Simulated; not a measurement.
# ReN2F6, r2SCAN: a self-consistent calculation at fixed positions

Program: an electronic-structure code (development build), plane waves with its own PAW datasets. The cell is strained, with displaced atoms. It was generated, and needn't be a real material.

## Input

Lengths are in Å, energies in eV and positions fractional. Keys for the starting density, mixing and convergence are left out.

```yaml
crystal:
  lattice:
    - [2.922581, 5.096747, 0.005912]
    - [-2.935755, 5.104354, -0.018628]
    - [0.019093, -0.005712, 4.610124]
  atoms:
    - { symbol: Re, position: [0.030003, 0.990933, 0.977179] }
    - { symbol: "N", position: [0.622776, 0.696409, 0.702976] }
    - { symbol: "N", position: [0.348516, 0.296339, 0.265594] }
    - { symbol: F, position: [0.276495, 0.868434, 0.187824] }
    - { symbol: F, position: [0.844491, 0.352404, 0.259431] }
    - { symbol: F, position: [0.839472, 0.837834, 0.215447] }
    - { symbol: F, position: [0.172467, 0.134427, 0.774801] }
    - { symbol: F, position: [0.114458, 0.706388, 0.727036] }
    - { symbol: F, position: [0.711083, 0.114643, 0.758498] }
kpoints:
  mp_grid: { grid: [4, 4, 4], shift: [0.0, 0.0, 0.0] }
magnetization:
  spin_polarized: false
scf:
  occupations: { method: tetrahedron }
  lower_state_search: "off"
hamiltonian:
  pseudopotentials: { kind: paw }
  xc: r2scan
basis:
  ecutwfc: 500
```

## Result

- Free energy: -16487.2531 eV per cell, -1831.9170 eV per atom (its zero depends on the PAW datasets)
- Valence electrons: 67
- k-points at the start of the run: 36
- Spin: not polarised

Electrons near each atom are the smooth valence density's integral over a sphere (radii in Å: Re 1.40, N 1.02, F 0.96). The spheres may overlap, only waves up to 11 Å⁻¹ are summed, and the values aren't ionic charges.

| Atom | Electrons |
|---|---|
| Re 1 | 15.41 |
| N 2 | 3.98 |
| N 3 | 3.98 |
| F 4 | 6.98 |
| F 5 | 6.57 |
| F 6 | 6.63 |
| F 7 | 6.80 |
| F 8 | 6.69 |
| F 9 | 6.69 |

Long-wave Fourier components of the smooth valence density, as its integral over the cell times exp(-iG·r), in electrons:

| h k l | d, Å | Re | Im |
|---|---|---|---|
| 1 1 0 | 5.101 | 13.5 | -1.70 |
| 0 1 0 | 5.086 | 19.8 | 2.73 |
| 1 0 0 | 5.074 | 17.9 | -1.58 |
| 0 0 1 | 4.610 | 12.8 | 1.86 |
| 0 1 -1 | 3.430 | 12.5 | -3.52 |
| 1 1 -1 | 3.424 | 13.1 | -4.56 |
| 1 0 1 | 3.422 | 12.2 | -2.36 |
| 1 1 1 | 3.416 | 5.81 | 0.40 |
| 1 0 -1 | 3.402 | 6.59 | -4.36 |
| 0 1 1 | 3.401 | 12.6 | 5.78 |
| 1 2 0 | 2.944 | 3.05 | 2.87 |
| 2 1 0 | 2.938 | 2.79 | -1.92 |
| 1 -1 0 | 2.929 | 4.99 | -5.91 |
| 2 2 0 | 2.550 | -13.6 | -2.83 |

This state isn't known to be the ground state.
